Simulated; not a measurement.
# BiNaF6, r2SCAN: a self-consistent calculation at fixed positions

Program: an electronic-structure code (development build), plane waves with its own PAW datasets. The cell matches entry 1527497 of the Crystallography Open Database, at 1.033 times its volume per atom.

## Input

Lengths are in Å, energies in eV and positions fractional. Keys for the starting density, mixing and convergence are left out.

```yaml
crystal:
  lattice:
    - [5.527061, 0.0, 0.0]
    - [-2.763531, 4.786578, 0.0]
    - [0.0, -3.191049, 5.107912]
  atoms:
    - { symbol: Bi, position: [0.0, 0.0, 0.0] }
    - { symbol: Na, position: [0.5, 0.0, 0.5] }
    - { symbol: F, position: [0.399, 0.214, 0.24] }
    - { symbol: F, position: [0.026, 0.425, 0.24] }
    - { symbol: F, position: [0.815, 0.841, 0.24] }
    - { symbol: F, position: [0.601, 0.786, 0.76] }
    - { symbol: F, position: [0.974, 0.575, 0.76] }
    - { symbol: F, position: [0.185, 0.159, 0.76] }
kpoints:
  mp_grid: { grid: [4, 5, 4], shift: [0.0, 0.5, 0.0] }
magnetization:
  spin_polarized: false
scf:
  occupations: { method: fermi_dirac, width: 0.0111 }
  lower_state_search: "off"
hamiltonian:
  pseudopotentials: { kind: paw }
  xc: r2scan
basis:
  ecutwfc: 500
```

## Result

- Free energy: -18759.0267 eV per cell, -2344.8783 eV per atom (its zero depends on the PAW datasets)
- Energy extrapolated to zero smearing: -18759.0267 eV per cell
- Valence electrons: 66
- k-points at the start of the run: 42
- Spin: not polarised

Electrons near each atom are the smooth valence density's integral over a sphere (radii in Å: Bi 1.40, Na 1.40, F 0.96). The spheres may overlap, only waves up to 11 Å⁻¹ are summed, and the values aren't ionic charges.

| Atom | Electrons |
|---|---|
| Bi 1 | 13.03 |
| Na 2 | 8.12 |
| F 3 | 6.69 |
| F 4 | 6.69 |
| F 5 | 6.69 |
| F 6 | 6.69 |
| F 7 | 6.69 |
| F 8 | 6.69 |

Long-wave Fourier components of the smooth valence density, as its integral over the cell times exp(-iG·r), in electrons:

| h k l | d, Å | Re | Im |
|---|---|---|---|
| 0 0 1 | 5.108 | 5.89 | 0.00 |
| 0 1 -1 | 4.569 | 10.4 | 0.00 |
| 1 0 0 | 4.569 | 10.4 | 0.00 |
| 1 -1 0 | 4.569 | 10.4 | 0.00 |
| 1 0 -1 | 4.059 | 15.5 | 0.00 |
| 1 -1 1 | 4.059 | 15.5 | 0.00 |
| 0 1 0 | 4.059 | 15.5 | 0.00 |
| 0 1 -2 | 2.991 | 16.5 | 0.00 |
| 1 0 1 | 2.991 | 16.5 | 0.00 |
| 1 -1 -1 | 2.991 | 16.5 | 0.00 |
| 1 -2 1 | 2.764 | -0.24 | 0.00 |
| 1 1 -1 | 2.764 | -0.24 | 0.00 |
| 2 -1 0 | 2.764 | -0.24 | 0.00 |
| 1 0 -2 | 2.581 | -5.71 | 0.00 |

This state isn't known to be the ground state.
